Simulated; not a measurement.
# Se4Pd2Ge, PBE: a self-consistent calculation at fixed positions

Program: an electronic-structure code (development build), plane waves with its own PAW datasets. The cell is a known structure type with other elements put in, at an estimated volume. It was generated, and needn't be a real material.

## Input

Lengths are in Å, energies in eV and positions fractional. Keys for the starting density, mixing and convergence are left out.

```yaml
crystal:
  lattice:
    - [3.832728, 0.0, 0.0]
    - [-1.916364, 3.319241, 0.0]
    - [-1.916364, 1.106414, 11.701167]
  atoms:
    - { symbol: Se, position: [0.289, 0.711, 0.867] }
    - { symbol: Se, position: [0.711, 0.289, 0.133] }
    - { symbol: Pd, position: [0.425, 0.575, 0.275] }
    - { symbol: Pd, position: [0.575, 0.425, 0.725] }
    - { symbol: Ge, position: [0.0, 0.0, 0.0] }
    - { symbol: Se, position: [0.136, 0.864, 0.408] }
    - { symbol: Se, position: [0.864, 0.136, 0.592] }
kpoints:
  mp_grid: { grid: [5, 5, 2], shift: [0.0, 0.0, 0.0] }
magnetization:
  spin_polarized: false
scf:
  occupations: { method: fermi_dirac }
  lower_state_search: "off"
hamiltonian:
  pseudopotentials: { kind: paw }
  xc: pbe
basis:
  ecutwfc: 420
```

## Result

- Free energy: -40118.1037 eV per cell, -5731.1577 eV per atom (its zero depends on the PAW datasets)
- Energy extrapolated to zero smearing: -40118.0425 eV per cell
- Valence electrons: 114
- k-points at the start of the run: 18
- Spin: not polarised

Electrons near each atom are the smooth valence density's integral over a sphere (radii in Å: Se 1.40, Pd 1.40, Ge 1.40). The spheres may overlap, only waves up to 11 Å⁻¹ are summed, and the values aren't ionic charges.

| Atom | Electrons |
|---|---|
| Se 1 | 14.99 |
| Se 2 | 14.99 |
| Pd 3 | 17.09 |
| Pd 4 | 17.09 |
| Ge 5 | 12.73 |
| Se 6 | 14.76 |
| Se 7 | 14.76 |

Long-wave Fourier components of the smooth valence density, as its integral over the cell times exp(-iG·r), in electrons:

| h k l | d, Å | Re | Im |
|---|---|---|---|
| 0 0 1 | 11.701 | 2.88 | 0.00 |
| 0 0 2 | 5.851 | -9.24 | 0.00 |
| 0 0 3 | 3.900 | 7.34 | 0.00 |
| 0 1 0 | 3.304 | -2.67 | 0.00 |
| 1 0 0 | 3.304 | -2.67 | 0.00 |
| 1 -1 -1 | 3.304 | -2.67 | 0.00 |
| 0 1 1 | 3.261 | 1.30 | 0.00 |
| 1 0 -1 | 3.261 | 1.30 | 0.00 |
| 1 -1 0 | 3.261 | 1.30 | 0.00 |
| 1 0 1 | 3.105 | -6.48 | 0.00 |
| 1 -1 -2 | 3.105 | -6.48 | 0.00 |
| 0 1 -1 | 3.105 | -6.48 | 0.00 |
| 0 1 2 | 3.001 | -3.61 | 0.00 |
| 1 0 -2 | 3.001 | -3.61 | 0.00 |

This state isn't known to be the ground state.
